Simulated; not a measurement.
# SDy, r2SCAN: a self-consistent calculation at fixed positions

Program: an electronic-structure code (development build), plane waves with its own PAW datasets. The cell is a known structure type with other elements put in, at an estimated volume. It was generated, and needn't be a real material.

## Input

Lengths are in Å, energies in eV and positions fractional. Keys for the starting density, mixing and convergence are left out.

```yaml
crystal:
  lattice:
    - [0.0, 2.795723, 2.795723]
    - [2.795723, 0.0, 2.795723]
    - [2.795723, 2.795723, 0.0]
  atoms:
    - { symbol: S, position: [0.5, 0.5, 0.5] }
    - { symbol: Dy, position: [0.0, 0.0, 0.0] }
kpoints:
  mp_grid: { grid: [6, 6, 6], shift: [0.0, 0.0, 0.0] }
magnetization:
  spin_polarized: false
scf:
  occupations: { method: fermi_dirac }
  lower_state_search: "off"
hamiltonian:
  pseudopotentials: { kind: paw }
  xc: r2scan
basis:
  ecutwfc: 500
```

## Result

- Free energy: -11523.9057 eV per cell, -5761.9529 eV per atom (its zero depends on the PAW datasets)
- Energy extrapolated to zero smearing: -11523.7423 eV per cell
- Valence electrons: 26
- k-points at the start of the run: 16
- Spin: not polarised

Electrons near each atom are the smooth valence density's integral over a sphere (radii in Å: S 1.32, Dy 1.40). The spheres may overlap, only waves up to 11 Å⁻¹ are summed, and the values aren't ionic charges.

| Atom | Electrons |
|---|---|
| S 1 | 5.50 |
| Dy 2 | 17.90 |

Long-wave Fourier components of the smooth valence density, as its integral over the cell times exp(-iG·r), in electrons:

| h k l | d, Å | Re | Im |
|---|---|---|---|
| 0 0 1 | 3.228 | 10.3 | 0.00 |
| 0 1 0 | 3.228 | 10.3 | 0.00 |
| 1 0 0 | 3.228 | 10.3 | 0.00 |
| 1 1 1 | 3.228 | 10.3 | 0.00 |
| 0 1 1 | 2.796 | 14.4 | 0.00 |
| 1 0 1 | 2.796 | 14.4 | 0.00 |
| 1 1 0 | 2.796 | 14.4 | 0.00 |
| 1 2 1 | 1.977 | 9.30 | 0.00 |
| 2 1 1 | 1.977 | 9.30 | 0.00 |
| 0 1 -1 | 1.977 | 9.30 | 0.00 |
| 1 0 -1 | 1.977 | 9.30 | 0.00 |
| 1 1 2 | 1.977 | 9.30 | 0.00 |
| 1 -1 0 | 1.977 | 9.30 | 0.00 |
| 0 1 2 | 1.686 | 6.66 | 0.00 |

A later search on this cell and these settings reached a state 160 meV per atom lower, so the state above isn't the ground state.
